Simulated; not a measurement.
# FeI2, a composed functional: a self-consistent calculation at fixed positions

Program: an electronic-structure code (development build), plane waves with its own PAW datasets. The cell is strained, with displaced atoms. It was generated, and needn't be a real material.

## Input

Lengths are in Å, energies in eV and positions fractional. Keys for the starting density, mixing and convergence are left out.

```yaml
crystal:
  lattice:
    - [2.054224, 3.436117, -0.069677]
    - [-2.142829, 3.487273, -0.047442]
    - [-0.037149, -0.112977, 6.828498]
  atoms:
    - { symbol: Fe, position: [0.002735, 0.029271, 0.004138] }
    - { symbol: I, position: [0.399315, 0.293054, 0.247302] }
    - { symbol: I, position: [0.715243, 0.677194, 0.777884] }
kpoints:
  mp_grid: { grid: [4, 3, 2], shift: [0, 0, 0] }
magnetization:
  spin_polarized: false
scf:
  occupations: { method: cold, width: 0.2516 }
hamiltonian:
  pseudopotentials: { kind: paw }
  xc:
    exchange: pbe
    correlation: pbe
    exx: { coeff: 0.487, omega: 0.335 }
basis:
  ecutwfc: 420
```

## Result

The hybrid ran on the mesh above. Its free energy and density were then corrected to a 5×5×3 mesh, by adding the change that a PBE run showed between the two meshes.

- Free energy: -19522.1657 eV per cell, -6507.3886 eV per atom (its zero depends on the PAW datasets)
- Valence electrons: 50
- k-points at the start of the run: 14
- Spin: not polarised

Electrons near each atom are the smooth valence density's integral over a sphere (radii in Å: Fe 1.40, I 1.40). The spheres may overlap, only waves up to 11 Å⁻¹ are summed, and the values aren't ionic charges.

| Atom | Electrons |
|---|---|
| Fe 1 | 15.03 |
| I 2 | 15.13 |
| I 3 | 15.14 |

Long-wave Fourier components of the smooth valence density, as its integral over the cell times exp(-iG·r), in electrons:

| h k l | d, Å | Re | Im |
|---|---|---|---|
| 0 0 1 | 6.825 | 17.6 | -0.63 |
| 0 1 0 | 3.629 | 3.94 | -3.06 |
| 1 0 0 | 3.548 | 0.51 | 4.25 |
| 1 1 0 | 3.459 | -0.94 | 1.08 |
| 0 0 2 | 3.413 | -9.58 | 2.84 |
| 0 1 -1 | 3.214 | 30.5 | 1.40 |
| 0 1 1 | 3.194 | -9.13 | -2.79 |
| 1 0 -1 | 3.183 | 27.6 | -4.47 |
| 1 1 -1 | 3.128 | -6.34 | 1.35 |
| 1 0 1 | 3.114 | -5.20 | 7.45 |
| 1 1 1 | 3.045 | 25.5 | -7.74 |
| 0 1 -2 | 2.496 | 18.7 | 0.84 |
| 1 0 -2 | 2.493 | 21.6 | -1.96 |
| 0 1 2 | 2.476 | 12.5 | -2.55 |

This state isn't known to be the ground state.
